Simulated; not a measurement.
# YbGe2Al2, PBE: a self-consistent calculation at fixed positions

Program: an electronic-structure code (development build), plane waves with its own PAW datasets. The cell is strained, with displaced atoms. It was generated, and needn't be a real material.

## Input

Lengths are in Å, energies in eV and positions fractional. Keys for the starting density, mixing and convergence are left out.

```yaml
crystal:
  lattice:
    - [2.019718, 3.65546, 0.07692]
    - [-2.094429, 3.698595, 0.046871]
    - [0.05073, 0.12066, 7.388931]
  atoms:
    - { symbol: Yb, position: [0.010282, 0.023445, 0.030818] }
    - { symbol: Ge, position: [0.406159, 0.323121, 0.724666] }
    - { symbol: Ge, position: [0.640032, 0.742666, 0.246129] }
    - { symbol: Al, position: [0.2854, 0.318428, 0.37537] }
    - { symbol: Al, position: [0.649052, 0.669716, 0.627884] }
kpoints:
  mp_grid: { grid: [5, 5, 3], shift: [0.0, 0.5, 0.5] }
magnetization:
  spin_polarized: false
scf:
  occupations: { method: gaussian, width: 0.0513 }
  lower_state_search: "off"
hamiltonian:
  pseudopotentials: { kind: paw }
  xc: pbe
basis:
  ecutwfc: 420
```

## Result

- Free energy: -23460.8317 eV per cell, -4692.1663 eV per atom (its zero depends on the PAW datasets)
- Energy extrapolated to zero smearing: -23460.8314 eV per cell
- Valence electrons: 58
- k-points at the start of the run: 38
- Spin: not polarised

Electrons near each atom are the smooth valence density's integral over a sphere (radii in Å: Yb 1.40, Ge 1.40, Al 1.40). The spheres may overlap, only waves up to 11 Å⁻¹ are summed, and the values aren't ionic charges.

| Atom | Electrons |
|---|---|
| Yb 1 | 22.03 |
| Ge 2 | 13.15 |
| Ge 3 | 13.24 |
| Al 4 | 2.14 |
| Al 5 | 2.13 |

Long-wave Fourier components of the smooth valence density, as its integral over the cell times exp(-iG·r), in electrons:

| h k l | d, Å | Re | Im |
|---|---|---|---|
| 0 0 1 | 7.385 | 16.8 | -4.40 |
| 0 0 2 | 3.693 | -4.26 | -10.9 |
| 1 1 0 | 3.675 | 7.27 | -0.64 |
| 0 1 0 | 3.622 | 11.9 | -1.57 |
| 1 0 0 | 3.558 | 1.61 | 1.00 |
| 1 1 1 | 3.335 | 0.36 | -2.06 |
| 0 1 1 | 3.256 | 35.7 | -8.10 |
| 0 1 -1 | 3.247 | -0.07 | 6.59 |
| 1 1 -1 | 3.247 | 33.8 | -8.35 |
| 1 0 1 | 3.242 | 30.7 | -5.25 |
| 1 0 -1 | 3.170 | 5.86 | 5.31 |
| 1 1 2 | 2.649 | 22.5 | -10.4 |
| 1 0 2 | 2.600 | 25.3 | -6.00 |
| 0 1 2 | 2.590 | 15.3 | -7.66 |

This state isn't known to be the ground state.
